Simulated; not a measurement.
# F8Cs2As2, r2SCAN: a self-consistent calculation at fixed positions

Program: an electronic-structure code (development build), plane waves with its own PAW datasets. The cell is strained, with displaced atoms. It was generated, and needn't be a real material.

## Input

Lengths are in Å, energies in eV and positions fractional. Keys for the starting density, mixing and convergence are left out.

```yaml
crystal:
  lattice:
    - [6.474021, 0.096144, -0.012753]
    - [0.071012, 4.806807, 0.012333]
    - [-3.126561, -0.026264, 7.871672]
  atoms:
    - { symbol: F, position: [0.548561, 0.972792, 0.703177] }
    - { symbol: F, position: [0.479591, 0.475694, 0.298201] }
    - { symbol: Cs, position: [0.093586, 0.809627, 0.786449] }
    - { symbol: Cs, position: [0.906416, 0.302862, 0.223086] }
    - { symbol: F, position: [0.486458, 0.364599, 0.872056] }
    - { symbol: F, position: [0.49289, 0.865844, 0.125773] }
    - { symbol: As, position: [0.537581, 0.271344, 0.683346] }
    - { symbol: As, position: [0.457308, 0.795419, 0.308098] }
    - { symbol: F, position: [0.853457, 0.31823, 0.842973] }
    - { symbol: F, position: [0.156866, 0.810132, 0.162326] }
    - { symbol: F, position: [0.221543, 0.294748, 0.584087] }
    - { symbol: F, position: [0.764674, 0.783347, 0.420222] }
kpoints:
  mp_grid: { grid: [3, 4, 3], shift: [0.0, 0.0, 0.0] }
magnetization:
  spin_polarized: false
scf:
  occupations: { method: gaussian, width: 0.0706 }
  lower_state_search: "off"
hamiltonian:
  pseudopotentials: { kind: paw }
  xc: r2scan
basis:
  ecutwfc: 500
```

## Result

- Free energy: -27583.5340 eV per cell, -2298.6278 eV per atom (its zero depends on the PAW datasets)
- Energy extrapolated to zero smearing: -27583.5340 eV per cell
- Valence electrons: 104
- k-points at the start of the run: 19
- Spin: not polarised

Electrons near each atom are the smooth valence density's integral over a sphere (radii in Å: F 0.96, Cs 1.40, As 1.40). The spheres may overlap, only waves up to 11 Å⁻¹ are summed, and the values aren't ionic charges.

| Atom | Electrons |
|---|---|
| F 1 | 7.17 |
| F 2 | 6.99 |
| Cs 3 | 6.69 |
| Cs 4 | 6.69 |
| F 5 | 6.77 |
| F 6 | 6.85 |
| As 7 | 16.75 |
| As 8 | 16.71 |
| F 9 | 6.73 |
| F 10 | 6.77 |
| F 11 | 6.75 |
| F 12 | 6.77 |

Long-wave Fourier components of the smooth valence density, as its integral over the cell times exp(-iG·r), in electrons:

| h k l | d, Å | Re | Im |
|---|---|---|---|
| 0 0 1 | 7.865 | -6.63 | -0.24 |
| 1 0 0 | 6.010 | -30.8 | -0.30 |
| 1 0 -1 | 5.960 | 13.1 | -2.12 |
| 0 1 0 | 4.805 | 1.21 | -0.22 |
| 0 1 1 | 4.110 | 32.1 | -0.67 |
| 1 0 1 | 4.098 | 2.63 | -0.34 |
| 0 1 -1 | 4.091 | -32.4 | 1.99 |
| 1 0 -2 | 4.051 | 28.0 | -0.79 |
| 0 0 2 | 3.933 | -33.4 | -0.17 |
| 1 1 0 | 3.808 | 5.22 | -1.67 |
| 1 1 -1 | 3.788 | 40.6 | -3.06 |
| 1 -1 0 | 3.700 | -8.32 | -0.88 |
| 1 -1 -1 | 3.695 | -35.6 | -4.97 |
| 2 0 -1 | 3.236 | -6.05 | 2.53 |

This state isn't known to be the ground state.
